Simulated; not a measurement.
# Sn2Lu2Pd4, revPBE +U with spin-orbit coupling: a self-consistent calculation at fixed positions

Program: an electronic-structure code (development build), plane waves with its own PAW datasets. The cell is strained, with displaced atoms. It was generated, and needn't be a real material.

## Input

Lengths are in Å, energies in eV and positions fractional. Keys for the starting density, mixing and convergence are left out.

```yaml
crystal:
  lattice:
    - [-6.662978, 3.539616, 3.083391]
    - [3.431451, -0.053161, 3.336478]
    - [3.239532, 3.216944, 0.138758]
  atoms:
    - { symbol: Sn, position: [0.270083, 0.754343, 0.734946] }
    - { symbol: Sn, position: [0.749983, 0.252268, 0.24574] }
    - { symbol: Lu, position: [0.988096, 0.019007, 0.988838] }
    - { symbol: Lu, position: [0.496376, 0.502822, 0.492005] }
    - { symbol: Pd, position: [0.120963, 0.378106, 0.385647], spin: 1, spin_axis: [0.70925, 0.7043, 0.03038] }
    - { symbol: Pd, position: [0.627364, 0.891367, 0.887684], spin: 1, spin_axis: [0.70925, 0.7043, 0.03038] }
    - { symbol: Pd, position: [0.359616, 0.111362, 0.130558], spin: 1, spin_axis: [0.70925, 0.7043, 0.03038] }
    - { symbol: Pd, position: [0.870356, 0.64287, 0.61364], spin: 1, spin_axis: [0.70925, 0.7043, 0.03038] }
kpoints:
  mp_grid: { grid: [3, 5, 5], shift: [0.5, 0.0, 0.5] }
magnetization:
  noncollinear: true
  spin_orbit: true
scf:
  occupations: { method: fermi_dirac }
hamiltonian:
  pseudopotentials: { kind: paw_fr }
  xc: revpbe
  hubbard:
    projectors: all-electron-ortho-atomic
    sites: [{ species: Pd, l: d, u_eff: 0.79 }]
basis:
  ecutwfc: 420
```

## Result

- Free energy: -69507.9187 eV per cell, -8688.4898 eV per atom (its zero depends on the PAW datasets)
- Energy extrapolated to zero smearing: -69507.8596 eV per cell
- Valence electrons: 150
- k-points at the start of the run: 75
- Spin: spinor wavefunctions, with every site's spin moment under 0.01 μB

Electrons near each atom are the smooth valence density's integral over a sphere (radii in Å: Sn 1.40, Lu 1.40, Pd 1.40). The spheres may overlap, only waves up to 11 Å⁻¹ are summed, and the values aren't ionic charges.

| Atom | Electrons |
|---|---|
| Sn 1 | 12.44 |
| Sn 2 | 12.41 |
| Lu 3 | 23.06 |
| Lu 4 | 23.05 |
| Pd 5 | 17.42 |
| Pd 6 | 17.51 |
| Pd 7 | 17.49 |
| Pd 8 | 17.44 |

Eigenvalues of the Hubbard occupation matrices (spin and orbital together):

- Pd 5 4d: 0.92 0.92 0.93 0.93 0.93 0.93 0.94 0.94 0.95 0.95
- Pd 6 4d: 0.92 0.92 0.93 0.93 0.93 0.93 0.95 0.95 0.95 0.95
- Pd 7 4d: 0.92 0.92 0.93 0.93 0.93 0.93 0.95 0.95 0.95 0.95
- Pd 8 4d: 0.93 0.93 0.93 0.93 0.93 0.93 0.94 0.94 0.95 0.95

Long-wave Fourier components of the smooth valence density, as its integral over the cell times exp(-iG·r), in electrons:

| h k l | d, Å | Re | Im |
|---|---|---|---|
| 1 0 0 | 7.652 | -0.33 | 1.04 |
| 1 -1 -1 | 4.013 | 0.81 | 2.68 |
| 0 1 0 | 3.973 | 2.75 | -0.95 |
| 1 -1 0 | 3.915 | 19.3 | 5.49 |
| 0 0 1 | 3.871 | -1.60 | -0.85 |
| 0 1 1 | 3.837 | 23.1 | -1.35 |
| 2 0 0 | 3.826 | 16.2 | 5.96 |
| 1 0 -1 | 3.624 | 18.4 | 1.91 |
| 2 -1 -1 | 3.325 | 3.34 | -5.79 |
| 1 0 1 | 3.306 | 3.60 | 3.60 |
| 1 1 0 | 3.233 | 3.91 | -2.01 |
| 2 -1 0 | 3.142 | 1.91 | 3.96 |
| 1 1 1 | 3.045 | -1.61 | -0.66 |
| 2 0 -1 | 2.891 | 0.11 | -0.69 |

This state isn't known to be the ground state.
